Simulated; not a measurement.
# Au4Hg4Ge, r2SCAN: a self-consistent calculation at fixed positions

Program: an electronic-structure code (development build), plane waves with its own PAW datasets. The system is an isolated atom, molecule or cluster in a periodic box.

## Input

Lengths are in Å, energies in eV and positions fractional. Keys for the starting density, mixing and convergence are left out.

```yaml
crystal:
  lattice:
    - [14.085352, 0.0, 0.0]
    - [0.0, 14.085352, 0.0]
    - [0.0, 0.0, 14.085352]
  atoms:
    - { symbol: Au, position: [0.373972168, 0.373972168, 0.373972168] }
    - { symbol: Au, position: [0.626027832, 0.626027832, 0.373972168] }
    - { symbol: Au, position: [0.626027832, 0.373972168, 0.626027832] }
    - { symbol: Hg, position: [0.626027832, 0.373972168, 0.373972168] }
    - { symbol: Au, position: [0.373972168, 0.626027832, 0.626027832] }
    - { symbol: Hg, position: [0.373972168, 0.626027832, 0.373972168] }
    - { symbol: Hg, position: [0.373972168, 0.373972168, 0.626027832] }
    - { symbol: Hg, position: [0.626027832, 0.626027832, 0.626027832] }
    - { symbol: Ge, position: [0.5, 0.5, 0.5] }
kpoints:
  mp_grid: { grid: [1, 1, 1], shift: [0.0, 0.0, 0.0] }
magnetization:
  spin_polarized: false
scf:
  occupations: { method: gaussian, width: 0.0554 }
  lower_state_search: "off"
hamiltonian:
  pseudopotentials: { kind: paw }
  xc: r2scan
basis:
  ecutwfc: 500
```

## Result

- Free energy: -112257.2845 eV per cell, -12473.0316 eV per atom (its zero depends on the PAW datasets)
- Energy extrapolated to zero smearing: -112257.2845 eV per cell
- Valence electrons: 170
- k-points at the start of the run: 1
- Spin: not polarised

Electrons near each atom are the smooth valence density's integral over a sphere (radii in Å: Au 1.40, Hg 1.40, Ge 1.40). The spheres may overlap, only waves up to 11 Å⁻¹ are summed, and the values aren't ionic charges.

| Atom | Electrons |
|---|---|
| Au 1 | 17.63 |
| Au 2 | 17.63 |
| Au 3 | 17.63 |
| Hg 4 | 18.46 |
| Au 5 | 17.63 |
| Hg 6 | 18.46 |
| Hg 7 | 18.46 |
| Hg 8 | 18.46 |
| Ge 9 | 12.32 |

Long-wave Fourier components of the smooth valence density, as its integral over the cell times exp(-iG·r), in electrons:

| h k l | d, Å | Re | Im |
|---|---|---|---|
| 0 0 1 | 14.085 | -121 | 0.00 |
| 0 1 0 | 14.085 | -121 | 0.00 |
| 1 0 0 | 14.085 | -121 | 0.00 |
| 0 1 1 | 9.960 | 86.8 | 0.00 |
| 0 1 -1 | 9.960 | 86.8 | 0.00 |
| 1 0 1 | 9.960 | 86.8 | 0.00 |
| 1 0 -1 | 9.960 | 86.8 | 0.00 |
| 1 1 0 | 9.960 | 86.8 | 0.00 |
| 1 -1 0 | 9.960 | 86.8 | 0.00 |
| 1 1 1 | 8.132 | -63.4 | -1.31 |
| 1 1 -1 | 8.132 | -63.4 | 1.31 |
| 1 -1 1 | 8.132 | -63.4 | 1.31 |
| 1 -1 -1 | 8.132 | -63.4 | -1.31 |
| 0 0 2 | 7.043 | 11.1 | 0.00 |

This state isn't known to be the ground state.
